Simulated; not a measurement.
# CoNbSn, r2SCAN: a self-consistent calculation at fixed positions

Program: an electronic-structure code (development build), plane waves with its own PAW datasets. The cell is strained, with displaced atoms. It was generated, and needn't be a real material.

## Input

Lengths are in Å, energies in eV and positions fractional. Keys for the starting density, mixing and convergence are left out.

```yaml
crystal:
  lattice:
    - [-0.00241, 2.898945, 2.906366]
    - [2.902856, 0.007349, 2.896607]
    - [2.908635, 2.894965, 0.00157]
  atoms:
    - { symbol: Co, position: [0.473548, 0.544347, 0.521758] }
    - { symbol: Nb, position: [0.968408, 0.997903, 0.041847] }
    - { symbol: Sn, position: [0.269305, 0.210633, 0.270557] }
kpoints:
  mp_grid: { grid: [5, 5, 5], shift: [0.0, 0.0, 0.0] }
magnetization:
  spin_polarized: false
scf:
  occupations: { method: fermi_dirac }
  lower_state_search: "off"
hamiltonian:
  pseudopotentials: { kind: paw }
  xc: r2scan
basis:
  ecutwfc: 500
```

## Result

- Free energy: -15729.9474 eV per cell, -5243.3158 eV per atom (its zero depends on the PAW datasets)
- Energy extrapolated to zero smearing: -15729.9014 eV per cell
- Valence electrons: 44
- k-points at the start of the run: 63
- Spin: not polarised

Electrons near each atom are the smooth valence density's integral over a sphere (radii in Å: Co 1.39, Nb 1.40, Sn 1.40). The spheres may overlap, only waves up to 11 Å⁻¹ are summed, and the values aren't ionic charges.

| Atom | Electrons |
|---|---|
| Co 1 | 17.04 |
| Nb 2 | 11.65 |
| Sn 3 | 13.29 |

Long-wave Fourier components of the smooth valence density, as the integral over the cell of the density times exp(-iG·r), in electrons:

| h k l | d, Å | Re | Im |
|---|---|---|---|
| 1 0 0 | 3.355 | -6.84 | -9.58 |
| 1 1 1 | 3.352 | -5.34 | 11.9 |
| 0 0 1 | 3.349 | -7.05 | -9.03 |
| 0 1 0 | 3.340 | -3.06 | -4.81 |
| 0 1 1 | 2.907 | 9.78 | -7.62 |
| 1 1 0 | 2.901 | 10.8 | -1.04 |
| 1 0 1 | 2.893 | 11.2 | 1.94 |
| 1 0 -1 | 2.056 | 18.2 | 4.69 |
| 2 1 1 | 2.053 | 18.9 | -0.92 |
| 1 1 2 | 2.052 | 18.1 | -5.60 |
| 1 2 1 | 2.050 | 17.5 | -3.79 |
| 1 -1 0 | 2.050 | 17.6 | 2.99 |
| 0 1 -1 | 2.045 | 18.4 | 1.64 |
| 1 -1 -1 | 1.753 | -3.47 | 0.68 |

This state isn't known to be the ground state. Spin polarisation was switched off, and a magnetic state may lie much lower.
